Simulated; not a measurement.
# Al4Y2La4, r2SCAN: a self-consistent calculation at fixed positions

Program: an electronic-structure code (development build), plane waves with its own PAW datasets. The cell is a known structure type with other elements put in, then strained and with its atoms displaced. It was generated, and needn't be a real material.

## Input

Lengths are in Å, energies in eV and positions fractional. Keys for the starting density, mixing and convergence are left out.

```yaml
crystal:
  lattice:
    - [4.160984, -0.010297, 0.047671]
    - [-2.089409, 3.684901, -0.08172]
    - [0.19197, -0.269155, 16.8403]
  atoms:
    - { symbol: Al, position: [0.652268, 0.321042, 0.012122] }
    - { symbol: Al, position: [0.321178, 0.653299, 0.507636] }
    - { symbol: Al, position: [0.67414, 0.352265, 0.493784] }
    - { symbol: Al, position: [0.341036, 0.665993, 0.997765] }
    - { symbol: "Y", position: [0.340735, 0.674315, 0.252171] }
    - { symbol: "Y", position: [0.660957, 0.336296, 0.743316] }
    - { symbol: La, position: [0.977767, 0.995089, 0.119654] }
    - { symbol: La, position: [0.002627, 0.997026, 0.620327] }
    - { symbol: La, position: [0.010614, 0.975252, 0.38373] }
    - { symbol: La, position: [0.959929, 0.00626, 0.872171] }
kpoints:
  mp_grid: { grid: [5, 5, 1], shift: [0.0, 0.0, 0.5] }
magnetization:
  spin_polarized: false
scf:
  occupations: { method: methfessel_paxton, width: 0.0539 }
  lower_state_search: "off"
hamiltonian:
  pseudopotentials: { kind: paw }
  xc: r2scan
basis:
  ecutwfc: 500
```

## Result

- Free energy: -34938.6879 eV per cell, -3493.8688 eV per atom (its zero depends on the PAW datasets)
- Energy extrapolated to zero smearing: -34938.6866 eV per cell
- Valence electrons: 78
- k-points at the start of the run: 13
- Spin: not polarised

Electrons near each atom are the smooth valence density's integral over a sphere (radii in Å: Al 1.40, Y 1.40, La 1.40). The spheres may overlap, only waves up to 11 Å⁻¹ are summed, and the values aren't ionic charges.

| Atom | Electrons |
|---|---|
| Al 1 | 2.43 |
| Al 2 | 2.46 |
| Al 3 | 2.47 |
| Al 4 | 2.41 |
| Y 5 | 8.92 |
| Y 6 | 8.98 |
| La 7 | 8.37 |
| La 8 | 8.38 |
| La 9 | 8.36 |
| La 10 | 8.30 |

Long-wave Fourier components of the smooth valence density, as its integral over the cell times exp(-iG·r), in electrons:

| h k l | d, Å | Re | Im |
|---|---|---|---|
| 0 0 1 | 16.831 | -1.10 | 0.43 |
| 0 0 2 | 8.415 | -7.61 | -0.95 |
| 0 0 3 | 5.610 | 0.19 | -1.51 |
| 0 0 4 | 4.208 | -5.44 | -0.27 |
| 0 1 0 | 3.678 | 12.9 | 1.07 |
| 1 -1 0 | 3.628 | 12.7 | 0.54 |
| 0 1 -1 | 3.618 | -11.2 | -0.58 |
| 1 0 0 | 3.615 | 12.0 | 1.61 |
| 1 -1 1 | 3.573 | 9.16 | 3.18 |
| 0 1 1 | 3.570 | 11.5 | -0.64 |
| 1 0 1 | 3.537 | -11.2 | 1.82 |
| 1 0 -1 | 3.531 | 10.2 | 1.29 |
| 1 -1 -1 | 3.521 | -9.39 | 2.05 |
| 0 1 -2 | 3.410 | 5.85 | -0.23 |

This state isn't known to be the ground state.
